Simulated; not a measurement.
# H2SrGa2, PBE: a self-consistent calculation at fixed positions

Program: an electronic-structure code (development build), plane waves with its own PAW datasets. The cell is a known structure type with other elements put in, at an estimated volume. It was generated, and needn't be a real material.

## Input

Lengths are in Å, energies in eV and positions fractional. Keys for the starting density, mixing and convergence are left out.

```yaml
crystal:
  lattice:
    - [2.195323, 3.802409, 0.0]
    - [-2.195323, 3.802409, 0.0]
    - [0.0, 0.0, 4.74986]
  atoms:
    - { symbol: H, position: [0.3333, 0.3334, 0.1232] }
    - { symbol: H, position: [0.6667, 0.6666, 0.8768] }
    - { symbol: Sr, position: [0.0, 0.0, 0.0] }
    - { symbol: Ga, position: [0.3333, 0.3334, 0.468] }
    - { symbol: Ga, position: [0.6667, 0.6666, 0.532] }
kpoints:
  mp_grid: { grid: [5, 5, 4], shift: [0.0, 0.0, 0.0] }
magnetization:
  spin_polarized: false
scf:
  occupations: { method: fermi_dirac }
  lower_state_search: "off"
hamiltonian:
  pseudopotentials: { kind: paw }
  xc: pbe
basis:
  ecutwfc: 420
```

## Result

- Free energy: -11143.9972 eV per cell, -2228.7994 eV per atom (its zero depends on the PAW datasets)
- Energy extrapolated to zero smearing: -11143.9904 eV per cell
- Valence electrons: 38
- k-points at the start of the run: 33
- Spin: not polarised

Electrons near each atom are the smooth valence density's integral over a sphere (radii in Å: H 0.66, Sr 1.40, Ga 1.40). The spheres may overlap, only waves up to 11 Å⁻¹ are summed, and the values aren't ionic charges.

| Atom | Electrons |
|---|---|
| H 1 | 0.68 |
| H 2 | 0.68 |
| Sr 3 | 8.04 |
| Ga 4 | 12.27 |
| Ga 5 | 12.27 |

Long-wave Fourier components of the smooth valence density, as its integral over the cell times exp(-iG·r), in electrons:

| h k l | d, Å | Re | Im |
|---|---|---|---|
| 0 0 1 | 4.750 | -13.5 | 0.00 |
| 0 1 0 | 3.802 | -5.19 | 0.00 |
| 1 1 0 | 3.802 | -5.18 | 0.00 |
| 1 0 0 | 3.802 | -5.18 | 0.00 |
| 0 1 1 | 2.968 | 8.91 | 0.00 |
| 0 1 -1 | 2.968 | 16.9 | 0.00 |
| 1 0 1 | 2.968 | 8.90 | 0.00 |
| 1 0 -1 | 2.968 | 16.9 | 0.00 |
| 1 1 1 | 2.968 | 16.9 | 0.00 |
| 1 1 -1 | 2.968 | 8.90 | 0.00 |
| 0 0 2 | 2.375 | 17.9 | 0.00 |
| 1 2 0 | 2.195 | 18.7 | 0.00 |
| 1 -1 0 | 2.195 | 18.7 | 0.00 |
| 2 1 0 | 2.195 | 18.7 | 0.00 |

This state isn't known to be the ground state.
